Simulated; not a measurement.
# Zn2As2Ca, a composed functional: a self-consistent calculation at fixed positions

Program: an electronic-structure code (development build), plane waves with its own PAW datasets. The cell is a known structure type with other elements put in, at an estimated volume. It was generated, and needn't be a real material.

## Input

Lengths are in Å, energies in eV and positions fractional. Keys for the starting density, mixing and convergence are left out.

```yaml
crystal:
  lattice:
    - [2.101633, 3.640135, 0.0]
    - [-2.101633, 3.640135, 0.0]
    - [0.0, 0.0, 7.115782]
  atoms:
    - { symbol: Zn, position: [0.3333, 0.3334, 0.6318] }
    - { symbol: Zn, position: [0.6667, 0.6666, 0.3682] }
    - { symbol: As, position: [0.3333, 0.3334, 0.2606] }
    - { symbol: As, position: [0.6667, 0.6666, 0.7394] }
    - { symbol: Ca, position: [0.0, 0.0, 0.0] }
kpoints:
  mp_grid: { grid: [5, 5, 3], shift: [0.0, 0.0, 0.5] }
magnetization:
  spin_polarized: false
scf:
  occupations: { method: fermi_dirac }
  lower_state_search: "off"
hamiltonian:
  pseudopotentials: { kind: paw }
  xc: { exchange: r2scan, correlation: pbe }
basis:
  ecutwfc: 500
```

## Result

- Free energy: -18204.1178 eV per cell, -3640.8236 eV per atom (its zero depends on the PAW datasets)
- Energy extrapolated to zero smearing: -18204.1177 eV per cell
- Valence electrons: 64
- k-points at the start of the run: 24
- Spin: not polarised

Electrons near each atom are the smooth valence density's integral over a sphere (radii in Å: Zn 1.40, As 1.40, Ca 1.40). The spheres may overlap, only waves up to 11 Å⁻¹ are summed, and the values aren't ionic charges.

| Atom | Electrons |
|---|---|
| Zn 1 | 11.23 |
| Zn 2 | 11.23 |
| As 3 | 14.30 |
| As 4 | 14.30 |
| Ca 5 | 8.34 |

Long-wave Fourier components of the smooth valence density, as its integral over the cell times exp(-iG·r), in electrons:

| h k l | d, Å | Re | Im |
|---|---|---|---|
| 0 0 1 | 7.116 | -8.17 | 0.00 |
| 0 1 0 | 3.640 | -14.2 | 0.00 |
| 1 0 0 | 3.640 | -14.2 | 0.00 |
| 1 1 0 | 3.640 | -14.2 | 0.00 |
| 0 0 2 | 3.558 | -17.5 | 0.00 |
| 0 1 1 | 3.241 | 5.32 | 0.00 |
| 0 1 -1 | 3.241 | 19.7 | 0.00 |
| 1 0 1 | 3.241 | 5.30 | 0.00 |
| 1 0 -1 | 3.241 | 19.7 | 0.00 |
| 1 1 1 | 3.241 | 19.7 | 0.00 |
| 1 1 -1 | 3.241 | 5.30 | 0.00 |
| 0 1 2 | 2.544 | 3.17 | 0.00 |
| 0 1 -2 | 2.544 | 25.5 | 0.00 |
| 1 0 2 | 2.544 | 3.16 | 0.00 |

This state isn't known to be the ground state.
